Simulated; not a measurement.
# Mg7MoYb4, a composed functional: a self-consistent calculation at fixed positions

Program: an electronic-structure code (development build), plane waves with its own PAW datasets. The cell is a crystal's, with a point defect. It was generated, and needn't be a real material.

## Input

Lengths are in Å, energies in eV and positions fractional. Keys for the starting density, mixing and convergence are left out.

```yaml
crystal:
  lattice:
    - [6.376476, 0.147809, 0.071072]
    - [-3.060232, 5.375914, -0.094015]
    - [0.115152, -0.109406, 10.071818]
  atoms:
    - { symbol: Mg, position: [0.832549, 0.659624, 0.256525] }
    - { symbol: Mg, position: [0.147006, 0.813587, 0.74387] }
    - { symbol: Mg, position: [0.338278, 0.167314, 0.249361] }
    - { symbol: Mo, position: [0.167307, 0.33821, 0.753432] }
    - { symbol: Mg, position: [0.845777, 0.169577, 0.24502] }
    - { symbol: Mg, position: [0.649976, 0.807456, 0.750666] }
    - { symbol: Yb, position: [0.335079, 0.681518, 0.073625] }
    - { symbol: Yb, position: [0.657374, 0.326803, 0.554198] }
    - { symbol: Yb, position: [0.350088, 0.688152, 0.430617] }
    - { symbol: Yb, position: [0.695508, 0.34484, 0.941674] }
    - { symbol: Mg, position: [0.006619, 0.99189, 0.996993] }
    - { symbol: Mg, position: [0.011858, 0.015822, 0.507488] }
kpoints:
  mp_grid: { grid: [3, 4, 2], shift: [0.0, 0.5, 0.5] }
magnetization:
  spin_polarized: false
scf:
  occupations: { method: fermi_dirac, width: 0.022 }
  lower_state_search: "off"
hamiltonian:
  pseudopotentials: { kind: paw }
  xc: { exchange: b88, correlation: pbe }
basis:
  ecutwfc: 420
```

## Result

- Free energy: -73767.6812 eV per cell, -6147.3068 eV per atom (its zero depends on the PAW datasets)
- Energy extrapolated to zero smearing: -73767.6720 eV per cell
- Valence electrons: 180
- k-points at the start of the run: 12
- Spin: not polarised

Electrons near each atom are the smooth valence density's integral over a sphere (radii in Å: Mg 1.40, Mo 1.40, Yb 1.40). The spheres may overlap, only waves up to 11 Å⁻¹ are summed, and the values aren't ionic charges.

| Atom | Electrons |
|---|---|
| Mg 1 | 8.87 |
| Mg 2 | 8.87 |
| Mg 3 | 8.86 |
| Mo 4 | 12.22 |
| Mg 5 | 8.87 |
| Mg 6 | 8.84 |
| Yb 7 | 21.95 |
| Yb 8 | 21.93 |
| Yb 9 | 21.95 |
| Yb 10 | 21.93 |
| Mg 11 | 8.87 |
| Mg 12 | 8.88 |

Long-wave Fourier components of the smooth valence density, as its integral over the cell times exp(-iG·r), in electrons:

| h k l | d, Å | Re | Im |
|---|---|---|---|
| 0 0 1 | 10.068 | -0.56 | 0.28 |
| 1 0 0 | 5.614 | -13.4 | -1.45 |
| 0 1 0 | 5.444 | -16.4 | 0.61 |
| 1 -1 0 | 5.389 | -17.5 | 1.56 |
| 0 0 2 | 5.034 | 19.5 | -0.36 |
| 1 0 1 | 4.923 | -4.84 | 6.52 |
| 1 0 -1 | 4.885 | 16.1 | -3.77 |
| 0 1 -1 | 4.835 | -16.4 | 3.93 |
| 1 -1 1 | 4.813 | 6.97 | 4.85 |
| 0 1 1 | 4.745 | 11.8 | -1.90 |
| 1 -1 -1 | 4.691 | -12.1 | -3.28 |
| 1 0 2 | 3.765 | -22.0 | 7.19 |
| 0 1 -2 | 3.738 | -12.2 | -0.63 |
| 1 -1 2 | 3.737 | -20.7 | -6.23 |

This state isn't known to be the ground state.
